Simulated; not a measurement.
# Be5Au, a composed functional: a self-consistent calculation at fixed positions

Program: an electronic-structure code (development build), plane waves with its own PAW datasets. The cell matches entry 1510596 of the Crystallography Open Database, at 0.989 times its volume per atom.

## Input

Lengths are in Å, energies in eV and positions fractional. Keys for the starting density, mixing and convergence are left out.

```yaml
crystal:
  lattice:
    - [0.0, 3.036734, 3.036734]
    - [3.036734, 0.0, 3.036734]
    - [3.036734, 3.036734, 0.0]
  atoms:
    - { symbol: Be, position: [0.625, 0.625, 0.625] }
    - { symbol: Be, position: [0.125, 0.625, 0.625] }
    - { symbol: Be, position: [0.625, 0.625, 0.125] }
    - { symbol: Be, position: [0.625, 0.125, 0.625] }
    - { symbol: Au, position: [0.0, 0.0, 0.0] }
    - { symbol: Be, position: [0.25, 0.25, 0.25] }
kpoints:
  mp_grid: { grid: [3, 3, 3], shift: [0, 0, 0] }
magnetization:
  spin_polarized: false
scf:
  occupations: { method: fermi_dirac }
hamiltonian:
  pseudopotentials: { kind: paw }
  xc:
    exchange: pbe
    correlation: pbe
    exx: { coeff: 0.414, omega: 0.237 }
basis:
  ecutwfc: 420
```

## Result

The hybrid ran on the mesh above. Its free energy and density were then corrected to a 5×5×5 mesh, by adding the change that a PBE run showed between the two meshes.

- Free energy: -13619.4381 eV per cell, -2269.9064 eV per atom (its zero depends on the PAW datasets)
- Valence electrons: 29
- k-points at the start of the run: 4
- Spin: not polarised

Electrons near each atom are the smooth valence density's integral over a sphere (radii in Å: Be 1.31, Au 1.40). The spheres may overlap, only waves up to 11 Å⁻¹ are summed, and the values aren't ionic charges.

| Atom | Electrons |
|---|---|
| Be 1 | 2.45 |
| Be 2 | 2.45 |
| Be 3 | 2.45 |
| Be 4 | 2.45 |
| Au 5 | 18.23 |
| Be 6 | 1.87 |

Long-wave Fourier components of the smooth valence density, as its integral over the cell times exp(-iG·r), in electrons:

| h k l | d, Å | Re | Im |
|---|---|---|---|
| 0 0 1 | 3.506 | 11.9 | 0.48 |
| 0 1 0 | 3.506 | 11.9 | 0.48 |
| 1 0 0 | 3.506 | 11.9 | 0.48 |
| 1 1 1 | 3.506 | 11.9 | -0.48 |
| 0 1 1 | 3.037 | 11.3 | 0.00 |
| 1 0 1 | 3.037 | 11.3 | 0.00 |
| 1 1 0 | 3.037 | 11.3 | 0.00 |
| 0 1 -1 | 2.147 | 8.04 | 0.00 |
| 1 0 -1 | 2.147 | 8.04 | 0.00 |
| 1 1 2 | 2.147 | 8.04 | 0.00 |
| 1 2 1 | 2.147 | 8.04 | 0.00 |
| 1 -1 0 | 2.147 | 8.04 | 0.00 |
| 2 1 1 | 2.147 | 8.04 | 0.00 |
| 0 1 2 | 1.831 | 5.85 | -0.12 |

This state isn't known to be the ground state.
